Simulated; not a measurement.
# La3Mg3Au3, a composed functional: a self-consistent calculation at fixed positions

Program: an electronic-structure code (development build), plane waves with its own PAW datasets. The cell is strained, with displaced atoms. It was generated, and needn't be a real material.

## Input

Lengths are in Å, energies in eV and positions fractional. Keys for the starting density, mixing and convergence are left out.

```yaml
crystal:
  lattice:
    - [8.000655, 0.014884, 0.04821]
    - [-3.987438, 6.898443, -0.030435]
    - [0.026305, -0.003988, 4.377005]
  atoms:
    - { symbol: La, position: [0.582359, 0.033084, 0.035525] }
    - { symbol: La, position: [0.423793, 0.411464, 0.07544] }
    - { symbol: La, position: [0.979954, 0.557701, 0.004429] }
    - { symbol: Mg, position: [0.305184, 0.003263, 0.482892] }
    - { symbol: Mg, position: [0.738809, 0.736805, 0.547717] }
    - { symbol: Mg, position: [0.941232, 0.218392, 0.515979] }
    - { symbol: Au, position: [0.365353, 0.698051, 0.558493] }
    - { symbol: Au, position: [0.636969, 0.338958, 0.502415] }
    - { symbol: Au, position: [0.01915, 0.01118, 0.072335] }
kpoints:
  mp_grid: { grid: [3, 3, 4], shift: [0.5, 0.5, 0.0] }
magnetization:
  spin_polarized: false
scf:
  occupations: { method: cold, width: 0.0382 }
  lower_state_search: "off"
hamiltonian:
  pseudopotentials: { kind: paw }
  xc: { exchange: r2scan, correlation: pbe }
basis:
  ecutwfc: 500
```

## Result

- Free energy: -64059.6835 eV per cell, -7117.7426 eV per atom (its zero depends on the PAW datasets)
- Energy extrapolated to zero smearing: -64059.6832 eV per cell
- Valence electrons: 120
- k-points at the start of the run: 19
- Spin: not polarised

Electrons near each atom are the smooth valence density's integral over a sphere (radii in Å: La 1.40, Mg 1.40, Au 1.40). The spheres may overlap, only waves up to 11 Å⁻¹ are summed, and the values aren't ionic charges.

| Atom | Electrons |
|---|---|
| La 1 | 8.23 |
| La 2 | 8.20 |
| La 3 | 8.12 |
| Mg 4 | 9.04 |
| Mg 5 | 8.87 |
| Mg 6 | 8.88 |
| Au 7 | 17.87 |
| Au 8 | 18.05 |
| Au 9 | 17.77 |

Long-wave Fourier components of the smooth valence density, as its integral over the cell times exp(-iG·r), in electrons:

| h k l | d, Å | Re | Im |
|---|---|---|---|
| 1 0 0 | 6.934 | -7.53 | 3.35 |
| 1 -1 0 | 6.912 | 0.88 | -4.27 |
| 0 1 0 | 6.906 | 5.74 | -2.90 |
| 0 0 1 | 4.377 | -21.2 | -3.23 |
| 2 -1 0 | 4.000 | 24.5 | 10.1 |
| 1 1 0 | 3.997 | 28.1 | -11.3 |
| 1 -2 0 | 3.984 | 24.5 | -0.13 |
| 1 0 1 | 3.717 | 21.4 | -9.69 |
| 1 -1 1 | 3.717 | 8.45 | -7.49 |
| 0 1 -1 | 3.700 | 19.3 | 4.84 |
| 0 1 1 | 3.694 | 3.29 | -10.4 |
| 1 0 -1 | 3.685 | 23.3 | 1.39 |
| 1 -1 -1 | 3.679 | 20.1 | 7.17 |
| 2 0 0 | 3.467 | 11.7 | 6.77 |

This state isn't known to be the ground state.
